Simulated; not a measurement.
# SrGaHGe, r2SCAN: a self-consistent calculation at fixed positions

Program: an electronic-structure code (development build), plane waves with its own PAW datasets. The cell is a known structure type with other elements put in, at an estimated volume. It was generated, and needn't be a real material.

## Input

Lengths are in Å, energies in eV and positions fractional. Keys for the starting density, mixing and convergence are left out.

```yaml
crystal:
  lattice:
    - [2.117755, 3.668058, 0.0]
    - [-2.117755, 3.668058, 0.0]
    - [0.0, 0.0, 5.059129]
  atoms:
    - { symbol: Sr, position: [0.0, 0.0, 0.0] }
    - { symbol: Ga, position: [0.6667, 0.6666, 0.5494] }
    - { symbol: H, position: [0.6667, 0.6666, 0.9031] }
    - { symbol: Ge, position: [0.3333, 0.3334, 0.4444] }
kpoints:
  mp_grid: { grid: [5, 5, 4], shift: [0.0, 0.0, 0.5] }
magnetization:
  spin_polarized: false
scf:
  occupations: { method: methfessel_paxton, width: 0.0188 }
  lower_state_search: "off"
hamiltonian:
  pseudopotentials: { kind: paw }
  xc: r2scan
basis:
  ecutwfc: 500
```

## Result

- Free energy: -11666.5342 eV per cell, -2916.6336 eV per atom (its zero depends on the PAW datasets)
- Energy extrapolated to zero smearing: -11666.5342 eV per cell
- Valence electrons: 38
- k-points at the start of the run: 30
- Spin: not polarised

Electrons near each atom are the smooth valence density's integral over a sphere (radii in Å: Sr 1.40, Ga 1.40, H 0.66, Ge 1.40). The spheres may overlap, only waves up to 11 Å⁻¹ are summed, and the values aren't ionic charges.

| Atom | Electrons |
|---|---|
| Sr 1 | 8.03 |
| Ga 2 | 12.24 |
| H 3 | 0.68 |
| Ge 4 | 13.14 |

Long-wave Fourier components of the smooth valence density, as its integral over the cell times exp(-iG·r), in electrons:

| h k l | d, Å | Re | Im |
|---|---|---|---|
| 0 0 1 | 5.059 | -14.1 | -0.23 |
| 0 1 0 | 3.668 | -5.23 | -0.01 |
| 1 1 0 | 3.668 | -5.22 | 0.01 |
| 1 0 0 | 3.668 | -5.22 | -0.01 |
| 0 1 1 | 2.970 | 7.44 | 1.00 |
| 0 1 -1 | 2.970 | 18.7 | 0.84 |
| 1 1 1 | 2.970 | 18.7 | -0.84 |
| 1 1 -1 | 2.970 | 7.43 | -1.01 |
| 1 0 1 | 2.970 | 7.43 | 1.01 |
| 1 0 -1 | 2.970 | 18.7 | 0.84 |
| 0 0 2 | 2.530 | 17.2 | 1.38 |
| 1 2 0 | 2.118 | 18.0 | 0.00 |
| 1 -1 0 | 2.118 | 18.0 | 0.00 |
| 2 1 0 | 2.118 | 18.0 | 0.00 |

This state isn't known to be the ground state.
